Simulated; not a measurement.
# NiCrVMn, PBEsol: a self-consistent calculation at fixed positions

Program: an electronic-structure code (development build), plane waves with its own PAW datasets. The cell is a known structure type with other elements put in, at an estimated volume, with no exact symmetry. It was generated, and needn't be a real material.

## Input

Lengths are in Å, energies in eV and positions fractional. Keys for the starting density, mixing and convergence are left out.

```yaml
crystal:
  lattice:
    - [3.68368397, -0.13668847, 0.02101147]
    - [0.0513958, 3.79148489, -0.11156206]
    - [0.14506026, 0.17548965, 3.64306783]
  atoms:
    - { symbol: Ni, position: [0.023721122, 0.021567818, 0.027092283], spin: 1.55, spin_axis: [-0.03071, -0.68188, -0.73082] }
    - { symbol: Cr, position: [0.992909106, 0.482911954, 0.507798253], spin: 2.33, spin_axis: [0.70781, -0.05354, 0.70437] }
    - { symbol: V, position: [0.511341703, 0.975147998, 0.512987336] }
    - { symbol: Mn, position: [0.505189788, 0.503849958, 0.010469275], spin: 3.5, spin_axis: [-0.6771, 0.73542, 0.02645] }
kpoints:
  mp_grid: { grid: [5, 5, 5], shift: [0.5, 0.0, 0.5] }
magnetization:
  noncollinear: true
  spin_orbit: false
scf:
  occupations: { method: fermi_dirac, width: 0.0441 }
hamiltonian:
  pseudopotentials: { kind: paw }
  xc: pbesol
basis:
  ecutwfc: 420
```

## Result

The moments were held by a constraint that the input above leaves out: spin_locking {"lock_directions": true}.

- Free energy: -15907.6559 eV per cell, -3976.9140 eV per atom (its zero depends on the PAW datasets)
- Energy extrapolated to zero smearing: -15907.6380 eV per cell
- Valence electrons: 60
- k-points at the start of the run: 63
- Spin: spinor wavefunctions
- Total spin moment of the cell: about (-0.1, 0.9, 0.8) μB

Electrons near each atom are the smooth valence density's integral over a sphere (radii in Å: Ni 1.38, Cr 1.40, V 1.40, Mn 1.40). The spheres may overlap, only waves up to 11 Å⁻¹ are summed, and the values aren't ionic charges. The spin moments are the program's own, under a smooth weight round each atom that overlaps its neighbours', so an atom can show some of a neighbour's spin and they needn't add up to the total.

| Atom | Electrons | Spin moment (x, y, z), μB |
|---|---|---|
| Ni 1 | 17.93 | 0.01, 0.00, 0.01 |
| Cr 2 | 13.59 | 0.83, -0.06, 0.83 |
| V 3 | 12.40 | 0.14, -0.31, -0.17 |
| Mn 4 | 14.76 | -1.14, 1.25, 0.05 |

Long-wave Fourier components of the smooth valence density, as its integral over the cell times exp(-iG·r), in electrons:

| h k l | d, Å | Re | Im |
|---|---|---|---|
| 0 1 0 | 3.792 | 1.93 | -1.38 |
| 1 0 0 | 3.682 | 4.12 | -0.67 |
| 0 0 1 | 3.646 | 6.16 | -1.98 |
| 1 -1 0 | 2.674 | 6.44 | 2.01 |
| 0 1 1 | 2.655 | 3.66 | -3.05 |
| 1 0 1 | 2.650 | 1.47 | -4.19 |
| 1 1 0 | 2.610 | 5.81 | -6.02 |
| 0 1 -1 | 2.602 | 4.31 | -0.39 |
| 1 0 -1 | 2.535 | 2.20 | -0.74 |
| 1 -1 1 | 2.175 | 32.0 | -5.32 |
| 1 1 1 | 2.169 | 31.2 | -5.10 |
| 1 -1 -1 | 2.138 | 31.8 | 1.18 |
| 1 1 -1 | 2.078 | 30.8 | 1.18 |
| 0 2 0 | 1.896 | 27.6 | -0.09 |
